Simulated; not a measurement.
# Ru2Nb2, a composed functional: a self-consistent calculation at fixed positions

Program: an electronic-structure code (development build), plane waves with its own PAW datasets. The cell is strained, with displaced atoms. It was generated, and needn't be a real material.

## Input

Lengths are in Å, energies in eV and positions fractional. Keys for the starting density, mixing and convergence are left out.

```yaml
crystal:
  lattice:
    - [6.273568, -0.213814, 0.041224]
    - [-0.106907, 3.115057, 0.008411]
    - [0.020612, 0.008411, 3.123017]
  atoms:
    - { symbol: Ru, position: [0.26544, 0.45903, 0.429508] }
    - { symbol: Ru, position: [0.733797, 0.526507, 0.522177] }
    - { symbol: Nb, position: [0.987723, 0.984978, 0.948137] }
    - { symbol: Nb, position: [0.507742, 0.012986, 0.955122] }
kpoints:
  mp_grid: { grid: [3, 6, 6], shift: [0.0, 0.0, 0.0] }
magnetization:
  spin_polarized: false
scf:
  occupations: { method: methfessel_paxton, width: 0.0122 }
  lower_state_search: "off"
hamiltonian:
  pseudopotentials: { kind: paw }
  xc: { exchange: slater, correlation: none }
basis:
  ecutwfc: 420
```

## Result

- Free energy: -19969.7691 eV per cell, -4992.4423 eV per atom (its zero depends on the PAW datasets)
- Energy extrapolated to zero smearing: -19969.7690 eV per cell
- Valence electrons: 58
- k-points at the start of the run: 56
- Spin: not polarised

Electrons near each atom are the smooth valence density's integral over a sphere (radii in Å: Ru 1.40, Nb 1.40). The spheres may overlap, only waves up to 11 Å⁻¹ are summed, and the values aren't ionic charges.

| Atom | Electrons |
|---|---|
| Ru 1 | 15.36 |
| Ru 2 | 15.61 |
| Nb 3 | 11.54 |
| Nb 4 | 11.78 |

Long-wave Fourier components of the smooth valence density, as its integral over the cell times exp(-iG·r), in electrons:

| h k l | d, Å | Re | Im |
|---|---|---|---|
| 1 0 0 | 6.262 | -2.82 | 1.37 |
| 2 0 0 | 3.131 | -5.54 | 0.31 |
| 0 0 1 | 3.123 | -5.44 | 1.38 |
| 0 1 0 | 3.110 | -5.43 | -0.80 |
| 1 -1 0 | 2.864 | 5.66 | -0.57 |
| 1 0 1 | 2.810 | -3.80 | 0.47 |
| 1 0 -1 | 2.780 | 6.91 | -0.53 |
| 1 1 0 | 2.712 | -2.03 | 1.70 |
| 2 -1 0 | 2.286 | 22.1 | -0.31 |
| 2 0 1 | 2.226 | 21.6 | 4.95 |
| 0 1 1 | 2.210 | 19.8 | 4.94 |
| 0 1 -1 | 2.197 | 21.4 | -3.94 |
| 2 0 -1 | 2.196 | 19.8 | -4.04 |
| 2 1 0 | 2.135 | 20.7 | 0.91 |

This state isn't known to be the ground state.
